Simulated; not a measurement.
# W4Zr2, PBE: a self-consistent calculation at fixed positions

Program: an electronic-structure code (development build), plane waves with its own PAW datasets. The cell matches entry 1539740 of the Crystallography Open Database, at 0.998 times its volume per atom.

## Input

Lengths are in Å, energies in eV and positions fractional. Keys for the starting density, mixing and convergence are left out.

```yaml
crystal:
  lattice:
    - [0.0, 3.80481168, 3.80481168]
    - [3.80481168, 0.0, 3.80481168]
    - [3.80481168, 3.80481168, 0.0]
  atoms:
    - { symbol: W, position: [0.625, 0.625, 0.625], spin: 1, spin_axis: [0.07385, -0.60476, -0.79298] }
    - { symbol: W, position: [0.125, 0.625, 0.625], spin: 1, spin_axis: [0.29879, 0.42284, 0.85553] }
    - { symbol: W, position: [0.625, 0.625, 0.125], spin: 1, spin_axis: [-0.93243, -0.17229, 0.31764] }
    - { symbol: W, position: [0.625, 0.125, 0.625], spin: 1, spin_axis: [-0.81818, -0.53435, -0.21225] }
    - { symbol: Zr, position: [0.0, 0.0, 0.0] }
    - { symbol: Zr, position: [0.25, 0.25, 0.25] }
kpoints:
  mp_grid: { grid: [4, 4, 4], shift: [0.0, 0.0, 0.0] }
magnetization:
  noncollinear: true
  spin_orbit: false
scf:
  occupations: { method: cold, width: 0.2988 }
hamiltonian:
  pseudopotentials: { kind: paw }
  xc: pbe
basis:
  ecutwfc: 420
```

## Result

- Free energy: -49907.8855 eV per cell, -8317.9809 eV per atom (its zero depends on the PAW datasets)
- Energy extrapolated to zero smearing: -49907.9085 eV per cell
- Valence electrons: 80
- k-points at the start of the run: 36
- Spin: spinor wavefunctions, with every site's spin moment under 0.01 μB

Electrons near each atom are the smooth valence density's integral over a sphere (radii in Å: W 1.40, Zr 1.40). The spheres may overlap, only waves up to 11 Å⁻¹ are summed, and the values aren't ionic charges.

| Atom | Electrons |
|---|---|
| W 1 | 12.67 |
| W 2 | 12.67 |
| W 3 | 12.67 |
| W 4 | 12.67 |
| Zr 5 | 10.00 |
| Zr 6 | 10.00 |

Long-wave Fourier components of the smooth valence density, as its integral over the cell times exp(-iG·r), in electrons:

| h k l | d, Å | Re | Im |
|---|---|---|---|
| 1 1 1 | 4.393 | -6.04 | -6.04 |
| 0 0 1 | 4.393 | -6.04 | 6.04 |
| 0 1 0 | 4.393 | -6.04 | 6.04 |
| 1 0 0 | 4.393 | -6.04 | 6.04 |
| 1 1 2 | 2.690 | 10.3 | 0.00 |
| 1 2 1 | 2.690 | 10.3 | 0.00 |
| 1 -1 0 | 2.690 | 10.3 | 0.00 |
| 2 1 1 | 2.690 | 10.3 | 0.00 |
| 0 1 -1 | 2.690 | 10.3 | 0.00 |
| 1 0 -1 | 2.690 | 10.3 | 0.00 |
| 0 1 2 | 2.294 | 11.1 | 11.1 |
| 0 2 1 | 2.294 | 11.1 | 11.1 |
| 1 0 2 | 2.294 | 11.1 | 11.1 |
| 1 2 2 | 2.294 | 11.1 | -11.1 |

This state isn't known to be the ground state.
